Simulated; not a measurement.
# Zr4, a composed functional: a self-consistent calculation at fixed positions

Program: an electronic-structure code (development build), plane waves with its own PAW datasets. The cell is strained, with displaced atoms. It was generated, and needn't be a real material.

## Input

Lengths are in Å, energies in eV and positions fractional. Keys for the starting density, mixing and convergence are left out.

```yaml
crystal:
  lattice:
    - [4.872632, 2.814295, -0.005736]
    - [-1.623831, 2.813638, 0.002892]
    - [-0.00687, 0.001352, 5.174337]
  atoms:
    - { symbol: Zr, position: [0.162219, 0.509386, 0.249826] }
    - { symbol: Zr, position: [0.683062, 0.017778, 0.245687] }
    - { symbol: Zr, position: [0.321539, 0.003691, 0.765364] }
    - { symbol: Zr, position: [0.826081, 0.505796, 0.742103] }
kpoints:
  mp_grid: { grid: [3, 6, 4], shift: [0.5, 0.5, 0.5] }
magnetization:
  spin_polarized: false
scf:
  occupations: { method: methfessel_paxton, width: 0.031 }
  lower_state_search: "off"
hamiltonian:
  pseudopotentials: { kind: paw }
  xc: { exchange: b88, correlation: lyp }
basis:
  ecutwfc: 420
```

## Result

- Free energy: -16785.9225 eV per cell, -4196.4806 eV per atom (its zero depends on the PAW datasets)
- Energy extrapolated to zero smearing: -16785.9226 eV per cell
- Valence electrons: 48
- k-points at the start of the run: 36
- Spin: not polarised

Electrons near each atom are the smooth valence density's integral over a sphere (radii in Å: Zr 1.40). The spheres may overlap, only waves up to 11 Å⁻¹ are summed, and the values aren't ionic charges.

| Atom | Electrons |
|---|---|
| Zr 1 | 10.09 |
| Zr 2 | 10.08 |
| Zr 3 | 10.06 |
| Zr 4 | 10.09 |

Long-wave Fourier components of the smooth valence density, as its integral over the cell times exp(-iG·r), in electrons:

| h k l | d, Å | Re | Im |
|---|---|---|---|
| 1 0 0 | 5.627 | 1.37 | 0.47 |
| 0 0 1 | 5.174 | 0.70 | -0.05 |
| 1 0 -1 | 3.813 | -1.10 | -0.13 |
| 1 0 1 | 3.805 | -0.03 | -1.51 |
| 0 1 0 | 3.249 | -0.06 | -0.26 |
| 1 1 0 | 2.814 | -9.52 | 0.41 |
| 2 0 0 | 2.813 | -12.7 | -0.21 |
| 1 -1 0 | 2.813 | -10.6 | -0.73 |
| 0 1 1 | 2.753 | 0.58 | -0.04 |
| 0 1 -1 | 2.749 | 1.26 | -0.03 |
| 0 0 2 | 2.587 | -19.4 | 0.17 |
| 1 -1 -1 | 2.474 | -16.0 | -1.19 |
| 2 0 -1 | 2.474 | 14.4 | 0.42 |
| 1 1 1 | 2.473 | 16.1 | -0.84 |

This state isn't known to be the ground state.
